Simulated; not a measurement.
# GaHGeCaLaB6, a composed functional: a self-consistent calculation at fixed positions

Program: an electronic-structure code (development build), plane waves with its own PAW datasets. The cell is a stack of two films. It was generated, and needn't be a real material.

## Input

Lengths are in Å, energies in eV and positions fractional. Keys for the starting density, mixing and convergence are left out.

```yaml
crystal:
  lattice:
    - [4.256228, -0.058443, -0.004825]
    - [-0.063006, 4.578991, 0.014162]
    - [-0.00953, 0.025945, 8.377827]
  atoms:
    - { symbol: Ga, position: [0.903308, 0.744063, 0.081372] }
    - { symbol: H, position: [0.902272, 0.100302, 0.078012] }
    - { symbol: Ge, position: [0.90813, 0.593271, 0.397563] }
    - { symbol: Ca, position: [0.408295, 0.1679, 0.236331] }
    - { symbol: La, position: [0.548025, 0.015226, 0.837039] }
    - { symbol: B, position: [0.756033, 0.494506, 0.598245] }
    - { symbol: B, position: [0.043453, 0.203642, 0.59481] }
    - { symbol: B, position: [0.347703, 0.506751, 0.59511] }
    - { symbol: B, position: [0.048766, 0.80588, 0.602018] }
    - { symbol: B, position: [0.054653, 0.500637, 0.922963] }
    - { symbol: B, position: [0.052474, 0.505114, 0.73634] }
kpoints:
  mp_grid: { grid: [4, 4, 2], shift: [0.5, 0.5, 0.0] }
magnetization:
  spin_polarized: false
scf:
  occupations: { method: fermi_dirac }
  lower_state_search: "off"
hamiltonian:
  pseudopotentials: { kind: paw }
  xc: { exchange: { slater: 0.13, rpbe: 0.87 }, correlation: pbe }
basis:
  ecutwfc: 420
```

## Result

- Free energy: -17045.8339 eV per cell, -1549.6213 eV per atom (its zero depends on the PAW datasets)
- Energy extrapolated to zero smearing: -17045.7887 eV per cell
- Valence electrons: 67
- k-points at the start of the run: 16
- Spin: not polarised

Electrons near each atom are the smooth valence density's integral over a sphere (radii in Å: Ga 1.40, H 0.66, Ge 1.40, Ca 1.40, La 1.40, B 1.15). The spheres may overlap, only waves up to 11 Å⁻¹ are summed, and the values aren't ionic charges.

| Atom | Electrons |
|---|---|
| Ga 1 | 12.49 |
| H 2 | 0.66 |
| Ge 3 | 13.35 |
| Ca 4 | 8.38 |
| La 5 | 8.18 |
| B 6 | 3.54 |
| B 7 | 2.97 |
| B 8 | 3.09 |
| B 9 | 3.15 |
| B 10 | 3.03 |
| B 11 | 3.66 |

Long-wave Fourier components of the smooth valence density, as its integral over the cell times exp(-iG·r), in electrons:

| h k l | d, Å | Re | Im |
|---|---|---|---|
| 0 0 1 | 8.378 | -0.03 | -4.99 |
| 0 1 0 | 4.578 | -6.57 | 9.90 |
| 1 0 0 | 4.255 | 13.7 | 8.59 |
| 0 0 2 | 4.189 | 1.40 | -0.85 |
| 0 1 1 | 4.027 | 14.6 | 5.81 |
| 0 1 -1 | 4.007 | 8.60 | 0.29 |
| 1 0 -1 | 3.797 | -6.17 | 6.15 |
| 1 0 1 | 3.791 | -0.43 | -3.45 |
| 1 -1 0 | 3.160 | -3.83 | -20.7 |
| 0 1 2 | 3.100 | -5.10 | 7.07 |
| 0 1 -2 | 3.081 | -8.80 | 15.0 |
| 1 1 0 | 3.075 | -24.4 | 12.0 |
| 1 0 -2 | 2.988 | 14.7 | 9.16 |
| 1 0 2 | 2.982 | 10.8 | 4.41 |

This state isn't known to be the ground state.
